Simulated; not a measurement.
# SMo7, r2SCAN: a self-consistent calculation at fixed positions

Program: an electronic-structure code (development build), plane waves with its own PAW datasets. The system is an isolated atom, molecule or cluster in a periodic box.

## Input

Lengths are in Å, energies in eV and positions fractional. Keys for the starting density, mixing and convergence are left out.

```yaml
crystal:
  lattice:
    - [15.94275, 0.0, 0.0]
    - [0.0, 13.509265, 0.0]
    - [0.0, 0.0, 13.357302]
  atoms:
    - { symbol: S, position: [0.548589927, 0.373784368, 0.402737533] }
    - { symbol: Mo, position: [0.421273265, 0.367201879, 0.499231999] }
    - { symbol: Mo, position: [0.525558534, 0.499951638, 0.54012548] }
    - { symbol: Mo, position: [0.453019672, 0.506751595, 0.371379452] }
    - { symbol: Mo, position: [0.386366413, 0.493789598, 0.628620548] }
    - { symbol: Mo, position: [0.417148242, 0.632798121, 0.504494969] }
    - { symbol: Mo, position: [0.311152566, 0.501277949, 0.460793093] }
    - { symbol: Mo, position: [0.688847434, 0.373420094, 0.48522081] }
kpoints:
  mp_grid: { grid: [1, 1, 1], shift: [0.0, 0.0, 0.0] }
magnetization:
  spin_polarized: false
scf:
  occupations: { method: gaussian, width: 0.1636 }
  lower_state_search: "off"
hamiltonian:
  pseudopotentials: { kind: paw }
  xc: r2scan
basis:
  ecutwfc: 500
```

## Result

- Free energy: -35654.7618 eV per cell, -4456.8452 eV per atom (its zero depends on the PAW datasets)
- Energy extrapolated to zero smearing: -35654.7134 eV per cell
- Valence electrons: 104
- k-points at the start of the run: 1
- Spin: not polarised

Electrons near each atom are the smooth valence density's integral over a sphere (radii in Å: S 1.32, Mo 1.40). The spheres may overlap, only waves up to 11 Å⁻¹ are summed, and the values aren't ionic charges.

| Atom | Electrons |
|---|---|
| S 1 | 5.55 |
| Mo 2 | 12.90 |
| Mo 3 | 12.82 |
| Mo 4 | 12.89 |
| Mo 5 | 12.81 |
| Mo 6 | 12.79 |
| Mo 7 | 12.77 |
| Mo 8 | 12.22 |

Long-wave Fourier components of the smooth valence density, as its integral over the cell times exp(-iG·r), in electrons:

| h k l | d, Å | Re | Im |
|---|---|---|---|
| 1 0 0 | 15.943 | -76.6 | -22.2 |
| 0 1 0 | 13.509 | -85.8 | -13.6 |
| 0 0 1 | 13.357 | -90.2 | -4.16 |
| 1 1 0 | 10.307 | 73.6 | 28.9 |
| 1 -1 0 | 10.307 | 53.4 | 14.1 |
| 1 0 1 | 10.239 | 67.9 | 20.9 |
| 1 0 -1 | 10.239 | 63.3 | 14.6 |
| 0 1 1 | 9.498 | 70.8 | 15.1 |
| 0 1 -1 | 9.498 | 76.1 | 9.57 |
| 1 1 1 | 8.160 | -62.5 | -27.3 |
| 1 1 -1 | 8.160 | -63.6 | -19.9 |
| 1 -1 1 | 8.160 | -47.6 | -11.1 |
| 1 -1 -1 | 8.160 | -40.6 | -10.4 |
| 2 0 0 | 7.971 | 24.0 | 34.0 |

This state isn't known to be the ground state.
